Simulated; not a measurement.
# Bi2I6B, HSE06: a self-consistent calculation at fixed positions

Program: an electronic-structure code (development build), plane waves with its own PAW datasets. The cell is a crystal's, with a point defect. It was generated, and needn't be a real material.

## Input

Lengths are in Å, energies in eV and positions fractional. Keys for the starting density, mixing and convergence are left out.

```yaml
crystal:
  lattice:
    - [3.738688, 6.415537, -0.010901]
    - [-3.644497, 6.361156, 0.024777]
    - [-0.064179, -4.251537, 6.787365]
  atoms:
    - { symbol: Bi, position: [0.144493, 0.137155, 0.474621] }
    - { symbol: Bi, position: [0.864645, 0.798168, 0.508333] }
    - { symbol: I, position: [0.388746, 0.117688, 0.245601] }
    - { symbol: I, position: [0.750287, 0.416368, 0.23323] }
    - { symbol: I, position: [0.074039, 0.732466, 0.235219] }
    - { symbol: I, position: [0.588256, 0.919673, 0.744974] }
    - { symbol: I, position: [0.254063, 0.579653, 0.758971] }
    - { symbol: I, position: [0.933091, 0.280148, 0.790875] }
    - { symbol: B, position: [0.478147, 0.529393, 0.4744] }
kpoints:
  mp_grid: { grid: [2, 2, 2], shift: [0, 0, 0] }
magnetization:
  spin_polarized: false
scf:
  occupations: { method: methfessel_paxton, width: 0.1357 }
hamiltonian:
  pseudopotentials: { kind: paw }
  xc: hse06
basis:
  ecutwfc: 420
```

## Result

The hybrid ran on the mesh above. Its free energy and density were then corrected to a 3×3×3 mesh, by adding the change that a PBE run showed between the two meshes.

- Free energy: -70059.1406 eV per cell, -7784.3490 eV per atom (its zero depends on the PAW datasets)
- Valence electrons: 135
- k-points at the start of the run: 8
- Spin: not polarised

Electrons near each atom are the smooth valence density's integral over a sphere (radii in Å: Bi 1.40, I 1.40, B 1.15). The spheres may overlap, only waves up to 11 Å⁻¹ are summed, and the values aren't ionic charges.

| Atom | Electrons |
|---|---|
| Bi 1 | 12.68 |
| Bi 2 | 12.72 |
| I 3 | 15.08 |
| I 4 | 15.11 |
| I 5 | 15.11 |
| I 6 | 15.09 |
| I 7 | 15.10 |
| I 8 | 15.07 |
| B 9 | 1.93 |

Long-wave Fourier components of the smooth valence density, as its integral over the cell times exp(-iG·r), in electrons:

| h k l | d, Å | Re | Im |
|---|---|---|---|
| 0 0 1 | 6.792 | -20.2 | -2.00 |
| 1 0 0 | 6.122 | 15.9 | -3.09 |
| 1 1 -1 | 6.091 | 9.45 | 0.49 |
| 0 1 0 | 6.080 | 3.20 | -0.24 |
| 1 0 -1 | 5.457 | -5.92 | 3.63 |
| 1 1 0 | 5.418 | -12.3 | -0.93 |
| 0 1 -1 | 5.367 | -7.11 | -5.77 |
| 0 1 1 | 3.992 | -14.3 | -5.09 |
| 1 0 1 | 3.979 | -8.87 | -0.34 |
| 1 1 -2 | 3.978 | -8.29 | -4.90 |
| 2 1 -1 | 3.713 | -18.9 | 2.03 |
| 1 -1 0 | 3.691 | -12.3 | -5.09 |
| 1 2 -1 | 3.666 | -14.9 | 8.25 |
| 1 0 -2 | 3.454 | 5.90 | -2.73 |

This state isn't known to be the ground state.
